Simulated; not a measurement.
# Be2Li2P, a composed functional: a self-consistent calculation at fixed positions

Program: an electronic-structure code (development build), plane waves with its own PAW datasets. The cell is a crystal's, with a point defect. It was generated, and needn't be a real material.

## Input

Lengths are in Å, energies in eV and positions fractional. Keys for the starting density, mixing and convergence are left out.

```yaml
crystal:
  lattice:
    - [3.544224, -0.088682, -0.017977]
    - [-0.088682, 3.451384, 0.014479]
    - [-0.02998, 0.024147, 5.886606]
  atoms:
    - { symbol: Be, position: [0.978219, 0.022555, 0.006783] }
    - { symbol: Be, position: [0.456486, 0.479213, 0.026007] }
    - { symbol: Li, position: [0.515471, 0.061496, 0.672137] }
    - { symbol: Li, position: [0.92545, 0.514645, 0.346829] }
    - { symbol: P, position: [0.537955, 0.008006, 0.237793] }
kpoints:
  mp_grid: { grid: [5, 5, 3], shift: [0.5, 0.0, 0.0] }
magnetization:
  spin_polarized: false
scf:
  occupations: { method: fermi_dirac }
  lower_state_search: "off"
hamiltonian:
  pseudopotentials: { kind: paw }
  xc: { exchange: { rpbe: 0.45, b88: 0.55 }, correlation: lda }
basis:
  ecutwfc: 420
```

## Result

- Free energy: -1382.9456 eV per cell, -276.5891 eV per atom (its zero depends on the PAW datasets)
- Energy extrapolated to zero smearing: -1382.9108 eV per cell
- Valence electrons: 15
- k-points at the start of the run: 38
- Spin: not polarised

Electrons near each atom are the smooth valence density's integral over a sphere (radii in Å: Be 1.31, Li 1.40, P 1.39). The spheres may overlap, only waves up to 11 Å⁻¹ are summed, and the values aren't ionic charges.

| Atom | Electrons |
|---|---|
| Be 1 | 1.95 |
| Be 2 | 2.07 |
| Li 3 | 2.64 |
| Li 4 | 3.01 |
| P 5 | 4.93 |

Long-wave Fourier components of the smooth valence density, as its integral over the cell times exp(-iG·r), in electrons:

| h k l | d, Å | Re | Im |
|---|---|---|---|
| 0 0 1 | 5.886 | 0.67 | -4.00 |
| 1 0 0 | 3.541 | -2.63 | 1.65 |
| 0 1 0 | 3.448 | 2.28 | -0.96 |
| 1 0 -1 | 3.047 | -1.17 | 0.35 |
| 1 0 1 | 3.021 | 0.89 | -1.65 |
| 0 1 1 | 2.986 | 0.95 | 1.25 |
| 0 1 -1 | 2.965 | -0.35 | -1.23 |
| 0 0 2 | 2.943 | -2.55 | -0.19 |
| 1 -1 0 | 2.535 | -3.56 | -1.00 |
| 1 1 0 | 2.410 | -3.54 | 0.60 |
| 1 -1 -1 | 2.339 | 2.00 | 0.23 |
| 1 -1 1 | 2.318 | 1.71 | 1.34 |
| 1 0 -2 | 2.274 | 1.54 | -3.38 |
| 1 0 2 | 2.252 | 0.52 | 2.30 |

This state isn't known to be the ground state.
